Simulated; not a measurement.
# O6Li2Nb2, PBEsol: a self-consistent calculation at fixed positions

Program: an electronic-structure code (development build), plane waves with its own PAW datasets. The cell is a slab in vacuum. It was generated, and needn't be a real material.

## Input

Lengths are in Å, energies in eV and positions fractional. Keys for the starting density, mixing and convergence are left out.

```yaml
crystal:
  lattice:
    - [5.669257, 0.0, 0.0]
    - [-2.519127, -4.649156, 0.0]
    - [0.0, 0.0, 21.32234317]
  atoms:
    - { symbol: O, position: [0.064619, 0.605218, 0.51605828] }
    - { symbol: O, position: [0.198676, 0.195438, 0.42505841] }
    - { symbol: O, position: [0.007408, 0.081597, 0.56439023] }
    - { symbol: O, position: [0.551388, 0.130283, 0.5180158] }
    - { symbol: O, position: [0.680467, 0.728478, 0.46232167] }
    - { symbol: O, position: [0.769551, 0.266166, 0.40836296] }
    - { symbol: Li, position: [0.689081, 0.582305, 0.55062395] }
    - { symbol: Li, position: [0.302493, 0.864081, 0.42580729] }
    - { symbol: Nb, position: [0.923254, 0.179579, 0.48233359] }
    - { symbol: Nb, position: [0.248223, 0.845509, 0.59163704] }
kpoints:
  mp_grid: { grid: [4, 4, 1], shift: [0.5, 0.0, 0.0] }
magnetization:
  spin_polarized: false
scf:
  occupations: { method: fermi_dirac }
hamiltonian:
  pseudopotentials: { kind: paw }
  xc: pbesol
basis:
  ecutwfc: 420
efield:
  axis: 3
  dipole_correction: true
  amplitude: -0.136
```

## Result

- Free energy: -12755.9969 eV per cell, -1275.5997 eV per atom (its zero depends on the PAW datasets)
- Energy extrapolated to zero smearing: -12755.8079 eV per cell
- Valence electrons: 68
- k-points at the start of the run: 8
- Spin: not polarised

Electrons near each atom are the smooth valence density's integral over a sphere (radii in Å: O 0.95, Li 1.40, Nb 1.40). The spheres may overlap, only waves up to 11 Å⁻¹ are summed, and the values aren't ionic charges.

| Atom | Electrons |
|---|---|
| O 1 | 5.58 |
| O 2 | 5.47 |
| O 3 | 5.57 |
| O 4 | 5.48 |
| O 5 | 5.39 |
| O 6 | 5.41 |
| Li 7 | 2.80 |
| Li 8 | 2.45 |
| Nb 9 | 11.82 |
| Nb 10 | 11.03 |

Long-wave Fourier components of the smooth valence density, as its integral over the cell times exp(-iG·r), in electrons:

| h k l | d, Å | Re | Im |
|---|---|---|---|
| 0 0 1 | 21.322 | -62.3 | 1.28 |
| 0 0 2 | 10.661 | 47.4 | -1.60 |
| 0 0 3 | 7.107 | -28.2 | 0.82 |
| 0 0 4 | 5.331 | 10.2 | 0.45 |
| 1 0 0 | 4.985 | 12.5 | -0.54 |
| 1 0 1 | 4.854 | -5.76 | 0.08 |
| 1 0 -1 | 4.854 | -17.8 | -1.39 |
| 1 -1 0 | 4.693 | -8.07 | 1.90 |
| 0 1 0 | 4.649 | 13.5 | -6.44 |
| 1 -1 1 | 4.584 | 10.6 | -5.15 |
| 1 -1 -1 | 4.584 | 3.14 | 0.05 |
| 0 1 1 | 4.542 | -19.5 | 8.97 |
| 0 1 -1 | 4.542 | -4.54 | 3.58 |
| 1 0 2 | 4.515 | -0.06 | 2.41 |

This state isn't known to be the ground state.
